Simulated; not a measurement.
# HBr, r2SCAN: a self-consistent calculation at fixed positions

Program: an electronic-structure code (development build), plane waves with its own PAW datasets. The cell is a known structure type with other elements put in, then strained and with its atoms displaced. It was generated, and needn't be a real material.

## Input

Lengths are in Å, energies in eV and positions fractional. Keys for the starting density, mixing and convergence are left out.

```yaml
crystal:
  lattice:
    - [-0.007033, 2.656987, 2.675746]
    - [2.655061, 0.013357, 2.655356]
    - [2.668597, 2.650132, -0.000178]
  atoms:
    - { symbol: H, position: [0.992034, 0.001152, 0.038443] }
    - { symbol: Br, position: [0.239358, 0.279059, 0.228155] }
kpoints:
  mp_grid: { grid: [6, 6, 6], shift: [0.0, 0.5, 0.5] }
magnetization:
  spin_polarized: false
scf:
  occupations: { method: cold, width: 0.2379 }
  lower_state_search: "off"
hamiltonian:
  pseudopotentials: { kind: paw }
  xc: r2scan
basis:
  ecutwfc: 500
```

## Result

- Free energy: -2807.8298 eV per cell, -1403.9149 eV per atom (its zero depends on the PAW datasets)
- Energy extrapolated to zero smearing: -2807.8298 eV per cell
- Valence electrons: 8
- k-points at the start of the run: 108
- Spin: not polarised

Electrons near each atom are the smooth valence density's integral over a sphere (radii in Å: H 0.66, Br 1.40). The spheres may overlap, only waves up to 11 Å⁻¹ are summed, and the values aren't ionic charges.

| Atom | Electrons |
|---|---|
| H 1 | 0.37 |
| Br 2 | 5.93 |

Long-wave Fourier components of the smooth valence density, as its integral over the cell times exp(-iG·r), in electrons:

| h k l | d, Å | Re | Im |
|---|---|---|---|
| 1 0 0 | 3.084 | 0.72 | -2.92 |
| 0 0 1 | 3.073 | 0.90 | -3.00 |
| 1 1 1 | 3.073 | 0.44 | 2.86 |
| 0 1 0 | 3.052 | -0.02 | -2.88 |
| 1 1 0 | 2.666 | -1.75 | 0.28 |
| 0 1 1 | 2.665 | -1.78 | -0.01 |
| 1 0 1 | 2.647 | -1.69 | -0.54 |
| 1 0 -1 | 1.892 | 0.73 | 0.05 |
| 2 1 1 | 1.885 | 0.75 | 0.00 |
| 1 1 2 | 1.880 | 0.70 | -0.05 |
| 1 2 1 | 1.877 | 0.74 | -0.13 |
| 1 -1 0 | 1.876 | 0.72 | 0.12 |
| 0 1 -1 | 1.871 | 0.68 | -0.07 |
| 2 1 0 | 1.613 | 0.14 | 0.03 |

This state isn't known to be the ground state.
